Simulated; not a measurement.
# Sc5F15, PBEsol: a self-consistent calculation at fixed positions

Program: an electronic-structure code (development build), plane waves with its own PAW datasets. The cell is a slab in vacuum. It was generated, and needn't be a real material.

## Input

Lengths are in Å, energies in eV and positions fractional. Keys for the starting density, mixing and convergence are left out.

```yaml
crystal:
  lattice:
    - [4.005606, 0.0, 0.0]
    - [-0.129412, -4.119851, 0.0]
    - [0.0, 0.0, 33.18189131]
  atoms:
    - { symbol: Sc, position: [0.969271, 0.988758, 0.27807059] }
    - { symbol: Sc, position: [0.923305, 0.023746, 0.4052562] }
    - { symbol: Sc, position: [0.841072, 0.98589, 0.5286385] }
    - { symbol: Sc, position: [0.815193, 0.028761, 0.65902994] }
    - { symbol: Sc, position: [0.741386, 0.966972, 0.78427422] }
    - { symbol: F, position: [0.001878, 0.003259, 0.21572578] }
    - { symbol: F, position: [0.959549, 0.006959, 0.34578282] }
    - { symbol: F, position: [0.87703, 0.972238, 0.46966986] }
    - { symbol: F, position: [0.820285, 0.964723, 0.59850252] }
    - { symbol: F, position: [0.737064, 0.978076, 0.71896346] }
    - { symbol: F, position: [0.952445, 0.500621, 0.28262742] }
    - { symbol: F, position: [0.931642, 0.499593, 0.40477376] }
    - { symbol: F, position: [0.810242, 0.46376, 0.53769064] }
    - { symbol: F, position: [0.801324, 0.488883, 0.65648222] }
    - { symbol: F, position: [0.734333, 0.489301, 0.78123157] }
    - { symbol: F, position: [0.45209, 0.992008, 0.28215836] }
    - { symbol: F, position: [0.41054, 0.975033, 0.40768443] }
    - { symbol: F, position: [0.36072, 0.022845, 0.530562] }
    - { symbol: F, position: [0.303744, 0.964629, 0.65667305] }
    - { symbol: F, position: [0.244538, 0.9456, 0.78285366] }
kpoints:
  mp_grid: { grid: [5, 5, 1], shift: [0.5, 0.0, 0.0] }
magnetization:
  spin_polarized: false
scf:
  occupations: { method: fermi_dirac }
hamiltonian:
  pseudopotentials: { kind: paw }
  xc: pbesol
basis:
  ecutwfc: 420
efield:
  axis: 3
  dipole_correction: true
```

## Result

- Free energy: -22595.5144 eV per cell, -1129.7757 eV per atom (its zero depends on the PAW datasets)
- Energy extrapolated to zero smearing: -22595.4202 eV per cell
- Valence electrons: 160
- k-points at the start of the run: 13
- Spin: not polarised

Electrons near each atom are the smooth valence density's integral over a sphere (radii in Å: Sc 1.40, F 0.96). The spheres may overlap, only waves up to 11 Å⁻¹ are summed, and the values aren't ionic charges.

| Atom | Electrons |
|---|---|
| Sc 1 | 9.89 |
| Sc 2 | 10.04 |
| Sc 3 | 9.96 |
| Sc 4 | 10.16 |
| Sc 5 | 9.82 |
| F 6 | 6.52 |
| F 7 | 6.70 |
| F 8 | 6.72 |
| F 9 | 6.69 |
| F 10 | 6.69 |
| F 11 | 6.71 |
| F 12 | 6.72 |
| F 13 | 6.71 |
| F 14 | 6.73 |
| F 15 | 6.71 |
| F 16 | 6.73 |
| F 17 | 6.74 |
| F 18 | 6.74 |
| F 19 | 6.73 |
| F 20 | 6.73 |

Long-wave Fourier components of the smooth valence density, as its integral over the cell times exp(-iG·r), in electrons:

| h k l | d, Å | Re | Im |
|---|---|---|---|
| 0 0 1 | 33.182 | -74.7 | 8.76 |
| 0 0 2 | 16.591 | -29.6 | 6.56 |
| 0 0 3 | 11.061 | 10.5 | -4.26 |
| 0 0 4 | 8.296 | 19.8 | -10.8 |
| 0 0 5 | 6.636 | 8.05 | -6.36 |
| 0 0 6 | 5.530 | -8.86 | 13.3 |
| 0 0 7 | 4.740 | -14.1 | 36.3 |
| 0 0 8 | 4.148 | -1.28 | -69.0 |
| 0 1 0 | 4.120 | 67.8 | 4.78 |
| 0 1 1 | 4.088 | -35.3 | 0.18 |
| 0 1 -1 | 4.088 | -28.4 | 0.32 |
| 1 0 0 | 4.004 | 37.5 | 43.4 |
| 0 1 2 | 3.998 | -13.1 | -3.21 |
| 0 1 -2 | 3.998 | -10.7 | -5.12 |

This state isn't known to be the ground state.
